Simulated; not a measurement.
# Re2Ga2B2, r2SCAN: a self-consistent calculation at fixed positions

Program: an electronic-structure code (development build), plane waves with its own PAW datasets. The cell is a known structure type with other elements put in, then strained and with its atoms displaced. It was generated, and needn't be a real material.

## Input

Lengths are in Å, energies in eV and positions fractional. Keys for the starting density, mixing and convergence are left out.

```yaml
crystal:
  lattice:
    - [2.969326, 0.043653, -0.02652]
    - [0.043653, 2.989318, -0.048494]
    - [-0.066868, -0.122275, 7.697543]
  atoms:
    - { symbol: Re, position: [0.798098, 0.712228, 0.739333] }
    - { symbol: Re, position: [0.296975, 0.202762, 0.255838] }
    - { symbol: Ga, position: [0.305056, 0.291886, 0.969856] }
    - { symbol: Ga, position: [0.815547, 0.852086, 0.067819] }
    - { symbol: B, position: [0.755714, 0.71656, 0.43635] }
    - { symbol: B, position: [0.260395, 0.330344, 0.606779] }
kpoints:
  mp_grid: { grid: [6, 6, 3], shift: [0.5, 0.0, 0.5] }
magnetization:
  spin_polarized: false
scf:
  occupations: { method: fermi_dirac }
  lower_state_search: "off"
hamiltonian:
  pseudopotentials: { kind: paw }
  xc: r2scan
basis:
  ecutwfc: 500
```

## Result

- Free energy: -29648.2413 eV per cell, -4941.3736 eV per atom (its zero depends on the PAW datasets)
- Energy extrapolated to zero smearing: -29648.1728 eV per cell
- Valence electrons: 62
- k-points at the start of the run: 54
- Spin: not polarised

Electrons near each atom are the smooth valence density's integral over a sphere (radii in Å: Re 1.40, Ga 1.40, B 1.15). The spheres may overlap, only waves up to 11 Å⁻¹ are summed, and the values aren't ionic charges.

| Atom | Electrons |
|---|---|
| Re 1 | 14.02 |
| Re 2 | 14.11 |
| Ga 3 | 13.52 |
| Ga 4 | 13.75 |
| B 5 | 2.56 |
| B 6 | 2.86 |

Long-wave Fourier components of the smooth valence density, as its integral over the cell times exp(-iG·r), in electrons:

| h k l | d, Å | Re | Im |
|---|---|---|---|
| 0 0 1 | 7.694 | 17.1 | -2.15 |
| 0 0 2 | 3.847 | -2.50 | -5.13 |
| 0 1 0 | 2.987 | 2.62 | -1.27 |
| 1 0 0 | 2.968 | 0.58 | -0.23 |
| 0 1 -1 | 2.815 | 12.6 | 4.61 |
| 1 0 -1 | 2.785 | 8.73 | -3.65 |
| 0 1 1 | 2.755 | -5.68 | -9.28 |
| 1 0 1 | 2.753 | -8.13 | 1.21 |
| 0 0 3 | 2.565 | 11.6 | -3.35 |
| 0 1 -2 | 2.397 | -6.79 | 1.18 |
| 1 0 -2 | 2.369 | -8.33 | 2.04 |
| 1 0 2 | 2.331 | 7.43 | -5.29 |
| 0 1 2 | 2.324 | 8.08 | -6.18 |
| 1 1 0 | 2.137 | -20.8 | 11.1 |

This state isn't known to be the ground state.
